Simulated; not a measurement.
# Mn2As2Zn, r2SCAN: a self-consistent calculation at fixed positions

Program: an electronic-structure code (development build), plane waves with its own PAW datasets. The cell matches entry 1536588 of the Crystallography Open Database, at 0.983 times its volume per atom.

## Input

Lengths are in Å, energies in eV and positions fractional. Keys for the starting density, mixing and convergence are left out.

```yaml
crystal:
  lattice:
    - [4.075616, 0.0, 0.0]
    - [-2.037808, 3.529589, 0.0]
    - [0.0, 0.0, 6.534508]
  atoms:
    - { symbol: Mn, position: [0.3333, 0.6667, 0.36944] }
    - { symbol: Mn, position: [0.6667, 0.3333, 0.63056] }
    - { symbol: As, position: [0.3333, 0.6667, 0.76793] }
    - { symbol: As, position: [0.6667, 0.3333, 0.23207] }
    - { symbol: Zn, position: [0.0, 0.0, 0.0] }
kpoints:
  mp_grid: { grid: [5, 5, 3], shift: [0.0, 0.0, 0.0] }
magnetization:
  spin_polarized: false
scf:
  occupations: { method: fermi_dirac }
  lower_state_search: "off"
hamiltonian:
  pseudopotentials: { kind: paw }
  xc: r2scan
basis:
  ecutwfc: 500
```

## Result

- Free energy: -20859.5231 eV per cell, -4171.9046 eV per atom (its zero depends on the PAW datasets)
- Energy extrapolated to zero smearing: -20859.3865 eV per cell
- Valence electrons: 72
- k-points at the start of the run: 24
- Spin: not polarised

Electrons near each atom are the smooth valence density's integral over a sphere (radii in Å: Mn 1.40, As 1.40, Zn 1.40). The spheres may overlap, only waves up to 11 Å⁻¹ are summed, and the values aren't ionic charges.

| Atom | Electrons |
|---|---|
| Mn 1 | 14.31 |
| Mn 2 | 14.31 |
| As 3 | 14.15 |
| As 4 | 14.15 |
| Zn 5 | 10.94 |

Long-wave Fourier components of the smooth valence density, as its integral over the cell times exp(-iG·r), in electrons:

| h k l | d, Å | Re | Im |
|---|---|---|---|
| 0 0 1 | 6.535 | -4.78 | 0.00 |
| 0 1 0 | 3.530 | -13.3 | 0.00 |
| 1 0 0 | 3.530 | -13.3 | 0.00 |
| 1 -1 0 | 3.530 | -13.4 | 0.00 |
| 0 0 2 | 3.267 | -13.4 | 0.00 |
| 0 1 1 | 3.106 | 10.3 | 0.00 |
| 0 1 -1 | 3.106 | 18.9 | 0.00 |
| 1 0 1 | 3.106 | 18.9 | 0.00 |
| 1 0 -1 | 3.106 | 10.3 | 0.00 |
| 1 -1 1 | 3.106 | 10.3 | 0.00 |
| 1 -1 -1 | 3.106 | 18.9 | 0.00 |
| 0 1 2 | 2.398 | -2.32 | 0.00 |
| 0 1 -2 | 2.398 | 34.7 | 0.00 |
| 1 0 2 | 2.398 | 34.7 | 0.00 |

This state isn't known to be the ground state.
